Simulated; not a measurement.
# TmCd, a composed functional: a self-consistent calculation at fixed positions

Program: an electronic-structure code (development build), plane waves with its own PAW datasets. The cell is a known structure type with other elements put in, at an estimated volume. It was generated, and needn't be a real material.

## Input

Lengths are in Å, energies in eV and positions fractional. Keys for the starting density, mixing and convergence are left out.

```yaml
crystal:
  lattice:
    - [3.54765, 0.0, 0.0]
    - [0.0, 3.54765, 0.0]
    - [0.0, 0.0, 3.54765]
  atoms:
    - { symbol: Tm, position: [0.5, 0.5, 0.5] }
    - { symbol: Cd, position: [0.0, 0.0, 0.0] }
kpoints:
  mp_grid: { grid: [5, 5, 5], shift: [0.5, 0.5, 0.5] }
magnetization:
  spin_polarized: false
scf:
  occupations: { method: cold, width: 0.092 }
  lower_state_search: standard
hamiltonian:
  pseudopotentials: { kind: paw }
  xc: { exchange: r2scan, correlation: pbesol }
basis:
  ecutwfc: 500
```

## Result

- Free energy: -21210.5180 eV per cell, -10605.2590 eV per atom (its zero depends on the PAW datasets)
- Energy extrapolated to zero smearing: -21210.5207 eV per cell
- Valence electrons: 43
- k-points at the start of the run: 10
- Spin: not polarised

Electrons near each atom are the smooth valence density's integral over a sphere (radii in Å: Tm 1.40, Cd 1.40). The spheres may overlap, only waves up to 11 Å⁻¹ are summed, and the values aren't ionic charges.

| Atom | Electrons |
|---|---|
| Tm 1 | 20.99 |
| Cd 2 | 19.04 |

Long-wave Fourier components of the smooth valence density, as its integral over the cell times exp(-iG·r), in electrons:

| h k l | d, Å | Re | Im |
|---|---|---|---|
| 0 0 1 | 3.548 | -2.27 | 0.00 |
| 0 1 0 | 3.548 | -2.27 | 0.00 |
| 1 0 0 | 3.548 | -2.27 | 0.00 |
| 0 1 1 | 2.509 | 25.8 | 0.00 |
| 0 1 -1 | 2.509 | 25.8 | 0.00 |
| 1 0 1 | 2.509 | 25.8 | 0.00 |
| 1 0 -1 | 2.509 | 25.8 | 0.00 |
| 1 1 0 | 2.509 | 25.8 | 0.00 |
| 1 -1 0 | 2.509 | 25.8 | 0.00 |
| 1 1 1 | 2.048 | -2.60 | 0.00 |
| 1 1 -1 | 2.048 | -2.60 | 0.00 |
| 1 -1 1 | 2.048 | -2.60 | 0.00 |
| 1 -1 -1 | 2.048 | -2.60 | 0.00 |
| 0 0 2 | 1.774 | 18.1 | 0.00 |

This state isn't known to be the ground state.
